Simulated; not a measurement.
# AgLi2Pb, PBE: a self-consistent calculation at fixed positions

Program: an electronic-structure code (development build), plane waves with its own PAW datasets. The cell matches entry 1509444 of the Crystallography Open Database, at 1.030 times its volume per atom.

## Input

Lengths are in Å, energies in eV and positions fractional. Keys for the starting density, mixing and convergence are left out.

```yaml
crystal:
  lattice:
    - [0.0, 3.371675, 3.371675]
    - [3.371675, 0.0, 3.371675]
    - [3.371675, 3.371675, 0.0]
  atoms:
    - { symbol: Ag, position: [0.75, 0.75, 0.75] }
    - { symbol: Li, position: [0.25, 0.25, 0.25] }
    - { symbol: Pb, position: [0.0, 0.0, 0.0] }
    - { symbol: Li, position: [0.5, 0.5, 0.5] }
kpoints:
  mp_grid: { grid: [5, 5, 5], shift: [0.0, 0.0, 0.0] }
magnetization:
  spin_polarized: false
scf:
  occupations: { method: fermi_dirac }
  lower_state_search: "off"
hamiltonian:
  pseudopotentials: { kind: paw }
  xc: pbe
basis:
  ecutwfc: 420
```

## Result

- Free energy: -19907.5012 eV per cell, -4976.8753 eV per atom (its zero depends on the PAW datasets)
- Energy extrapolated to zero smearing: -19907.4842 eV per cell
- Valence electrons: 39
- k-points at the start of the run: 10
- Spin: not polarised

Electrons near each atom are the smooth valence density's integral over a sphere (radii in Å: Ag 1.40, Li 1.40, Pb 1.40). The spheres may overlap, only waves up to 11 Å⁻¹ are summed, and the values aren't ionic charges.

| Atom | Electrons |
|---|---|
| Ag 1 | 18.07 |
| Li 2 | 2.63 |
| Pb 3 | 12.11 |
| Li 4 | 2.58 |

Long-wave Fourier components of the smooth valence density, as the integral over the cell of the density times exp(-iG·r), in electrons:

| h k l | d, Å | Re | Im |
|---|---|---|---|
| 0 1 0 | 3.893 | 7.31 | 12.6 |
| 1 0 0 | 3.893 | 7.31 | 12.6 |
| 1 1 1 | 3.893 | 7.31 | -12.6 |
| 0 0 1 | 3.893 | 7.31 | 12.6 |
| 1 1 0 | 3.372 | -5.26 | 0.00 |
| 0 1 1 | 3.372 | -5.26 | 0.00 |
| 1 0 1 | 3.372 | -5.26 | 0.00 |
| 1 -1 0 | 2.384 | 19.1 | 0.00 |
| 0 1 -1 | 2.384 | 19.1 | 0.00 |
| 1 0 -1 | 2.384 | 19.1 | 0.00 |
| 1 2 1 | 2.384 | 19.1 | 0.00 |
| 2 1 1 | 2.384 | 19.1 | 0.00 |
| 1 1 2 | 2.384 | 19.1 | 0.00 |
| 0 2 1 | 2.033 | 2.85 | -7.01 |

This state isn't known to be the ground state.
